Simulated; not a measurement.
# Te4Au2Cl2, r2SCAN: a self-consistent calculation at fixed positions

Program: an electronic-structure code (development build), plane waves with its own PAW datasets. The cell is strained, with displaced atoms. It was generated, and needn't be a real material.

## Input

Lengths are in Å, energies in eV and positions fractional. Keys for the starting density, mixing and convergence are left out.

```yaml
crystal:
  lattice:
    - [3.994957, 0.076969, 0.017487]
    - [1.883872, -5.952168, 0.021941]
    - [-0.038161, 0.019513, -8.997307]
  atoms:
    - { symbol: Te, position: [0.609176, 0.777247, 0.944031] }
    - { symbol: Te, position: [0.404826, 0.212252, 0.447176] }
    - { symbol: Te, position: [0.386335, 0.218497, 0.056627] }
    - { symbol: Te, position: [0.611875, 0.776425, 0.549334] }
    - { symbol: Au, position: [0.079122, 0.833286, 0.745055] }
    - { symbol: Au, position: [0.920697, 0.170832, 0.253089] }
    - { symbol: Cl, position: [0.833601, 0.323153, 0.748413] }
    - { symbol: Cl, position: [0.164939, 0.679829, 0.253891] }
kpoints:
  mp_grid: { grid: [5, 3, 2], shift: [0.5, 0.0, 0.5] }
magnetization:
  spin_polarized: false
scf:
  occupations: { method: fermi_dirac }
  lower_state_search: "off"
hamiltonian:
  pseudopotentials: { kind: paw }
  xc: r2scan
basis:
  ecutwfc: 500
```

## Result

- Free energy: -56475.8718 eV per cell, -7059.4840 eV per atom (its zero depends on the PAW datasets)
- Energy extrapolated to zero smearing: -56475.8651 eV per cell
- Valence electrons: 116
- k-points at the start of the run: 15
- Spin: not polarised

Electrons near each atom are the smooth valence density's integral over a sphere (radii in Å: Te 1.40, Au 1.40, Cl 1.28). The spheres may overlap, only waves up to 11 Å⁻¹ are summed, and the values aren't ionic charges.

| Atom | Electrons |
|---|---|
| Te 1 | 14.01 |
| Te 2 | 14.06 |
| Te 3 | 14.03 |
| Te 4 | 14.03 |
| Au 5 | 17.91 |
| Au 6 | 17.94 |
| Cl 7 | 6.16 |
| Cl 8 | 6.17 |

Long-wave Fourier components of the smooth valence density, as its integral over the cell times exp(-iG·r), in electrons:

| h k l | d, Å | Re | Im |
|---|---|---|---|
| 0 0 1 | 8.997 | -1.44 | -0.37 |
| 0 1 0 | 5.987 | 21.4 | 0.10 |
| 0 1 -1 | 4.995 | 33.2 | -0.21 |
| 0 1 1 | 4.974 | -34.6 | -0.61 |
| 0 0 2 | 4.498 | -2.79 | 0.15 |
| 1 0 0 | 3.832 | -5.58 | 0.71 |
| 1 1 0 | 3.745 | -5.22 | -0.48 |
| 0 1 -2 | 3.604 | -2.60 | 0.53 |
| 0 1 2 | 3.588 | -3.04 | 0.74 |
| 1 0 -1 | 3.534 | 3.50 | -1.27 |
| 1 0 1 | 3.517 | -3.27 | -0.63 |
| 1 1 -1 | 3.469 | -2.71 | -1.14 |
| 1 1 1 | 3.446 | 0.93 | -0.37 |
| 0 0 3 | 2.999 | 0.59 | -0.38 |

This state isn't known to be the ground state.
